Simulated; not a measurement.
# ErNiSb, a composed functional: a self-consistent calculation at fixed positions

Program: an electronic-structure code (development build), plane waves with its own PAW datasets. The cell is disordered. It was generated, and needn't be a real material.

## Input

Lengths are in Å, energies in eV and positions fractional. Keys for the starting density, mixing and convergence are left out.

```yaml
crystal:
  lattice:
    - [4.294617, -0.857158, 0.283435]
    - [-0.538188, 3.854795, -0.063737]
    - [0.181921, -0.419987, 4.338101]
  atoms:
    - { symbol: Er, position: [0.192859, 0.196855, 0.214836] }
    - { symbol: Ni, position: [0.445014, 0.824935, 0.658971] }
    - { symbol: Sb, position: [0.83163, 0.512747, 0.83819] }
kpoints:
  mp_grid: { grid: [4, 5, 4], shift: [0.0, 0.5, 0.5] }
magnetization:
  spin_polarized: false
scf:
  occupations: { method: fermi_dirac }
  lower_state_search: "off"
hamiltonian:
  pseudopotentials: { kind: paw }
  xc: { exchange: b88, correlation: lda }
basis:
  ecutwfc: 420
```

## Result

- Free energy: -24640.6857 eV per cell, -8213.5619 eV per atom (its zero depends on the PAW datasets)
- Energy extrapolated to zero smearing: -24640.4014 eV per cell
- Valence electrons: 55
- k-points at the start of the run: 40
- Spin: not polarised

Electrons near each atom are the smooth valence density's integral over a sphere (radii in Å: Er 1.40, Ni 1.38, Sb 1.40). The spheres may overlap, only waves up to 11 Å⁻¹ are summed, and the values aren't ionic charges.

| Atom | Electrons |
|---|---|
| Er 1 | 20.04 |
| Ni 2 | 17.54 |
| Sb 3 | 13.32 |

Long-wave Fourier components of the smooth valence density, as its integral over the cell times exp(-iG·r), in electrons:

| h k l | d, Å | Re | Im |
|---|---|---|---|
| 0 0 1 | 4.314 | 1.38 | 5.73 |
| 1 0 0 | 4.126 | -3.02 | -11.7 |
| 0 1 0 | 3.663 | 1.72 | -1.33 |
| 1 -1 0 | 3.316 | 0.98 | 1.38 |
| 1 0 1 | 3.127 | -5.87 | -8.59 |
| 0 1 -1 | 2.912 | 17.0 | -2.31 |
| 1 0 -1 | 2.855 | 25.5 | 15.4 |
| 1 -1 1 | 2.838 | 5.70 | -33.8 |
| 0 1 1 | 2.686 | -29.1 | -14.9 |
| 1 -1 -1 | 2.460 | 7.03 | 14.5 |
| 1 1 0 | 2.386 | -15.0 | -25.7 |
| 0 0 2 | 2.157 | -17.5 | -9.27 |
| 2 -1 0 | 2.109 | 17.8 | -19.5 |
| 1 1 -1 | 2.089 | -9.54 | -2.49 |

This state isn't known to be the ground state.
